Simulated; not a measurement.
# S2F2Er2, LDA: a self-consistent calculation at fixed positions

Program: an electronic-structure code (development build), plane waves with its own PAW datasets. The cell is a known structure type with other elements put in, at an estimated volume. It was generated, and needn't be a real material.

## Input

Lengths are in Å, energies in eV and positions fractional. Keys for the starting density, mixing and convergence are left out.

```yaml
crystal:
  lattice:
    - [3.788008, 0.0, 0.0]
    - [0.0, 3.788008, 0.0]
    - [0.0, 0.0, 6.650869]
  atoms:
    - { symbol: S, position: [0.25, 0.25, 0.6486] }
    - { symbol: S, position: [0.75, 0.75, 0.3514] }
    - { symbol: F, position: [0.75, 0.25, 0.0] }
    - { symbol: F, position: [0.25, 0.75, 0.0] }
    - { symbol: Er, position: [0.25, 0.25, 0.23007], spin: 3.0 }
    - { symbol: Er, position: [0.75, 0.75, 0.76993], spin: 3.0 }
kpoints:
  mp_grid: { grid: [5, 5, 3], shift: [0.5, 0.5, 0.0] }
magnetization:
  spin_polarized: true
  magnetic_field: -104.42
scf:
  occupations: { method: cold, width: 0.0181 }
hamiltonian:
  pseudopotentials: { kind: paw }
  xc: lda
basis:
  ecutwfc: 420
```

## Result

- Free energy: -27063.2537 eV per cell, -4510.5423 eV per atom (its zero depends on the PAW datasets)
- Energy extrapolated to zero smearing: -27063.2537 eV per cell
- Valence electrons: 70
- k-points at the start of the run: 38 (the crystal's symmetry wasn't imposed)
- Spin: collinear
- Total spin moment of the cell: about -6.0 μB

Electrons near each atom are the smooth valence density's integral over a sphere (radii in Å: S 1.32, F 0.96, Er 1.40). The spheres may overlap, only waves up to 11 Å⁻¹ are summed, and the values aren't ionic charges. The spin moments are the program's own, from other spheres that don't overlap.

| Atom | Electrons | Spin moment, μB |
|---|---|---|
| S 1 | 5.38 | -0.18 |
| S 2 | 5.38 | -0.18 |
| F 3 | 6.70 | -0.02 |
| F 4 | 6.70 | -0.02 |
| Er 5 | 19.88 | -2.73 |
| Er 6 | 19.88 | -2.73 |

Long-wave Fourier components of the smooth valence density, as its integral over the cell times exp(-iG·r), in electrons:

| h k l | d, Å | Re | Im |
|---|---|---|---|
| 0 0 1 | 6.651 | 12.1 | 0.00 |
| 1 0 0 | 3.788 | 0.02 | 0.00 |
| 0 0 2 | 3.325 | -20.2 | 0.00 |
| 0 1 1 | 3.292 | -25.3 | 0.00 |
| 0 1 -1 | 3.292 | 25.3 | 0.00 |
| 1 0 1 | 3.292 | -25.3 | 0.00 |
| 1 0 -1 | 3.292 | 25.3 | 0.00 |
| 1 1 0 | 2.679 | -20.7 | 0.00 |
| 1 -1 0 | 2.679 | 20.7 | 0.00 |
| 0 1 2 | 2.499 | -9.66 | 0.00 |
| 0 1 -2 | 2.499 | 9.66 | 0.00 |
| 1 0 2 | 2.499 | -9.67 | 0.00 |
| 1 0 -2 | 2.499 | 9.64 | 0.00 |
| 1 1 1 | 2.485 | 8.66 | 0.00 |

This state isn't known to be the ground state. An open f shell has many self-consistent states, and a run often ends in a higher one.
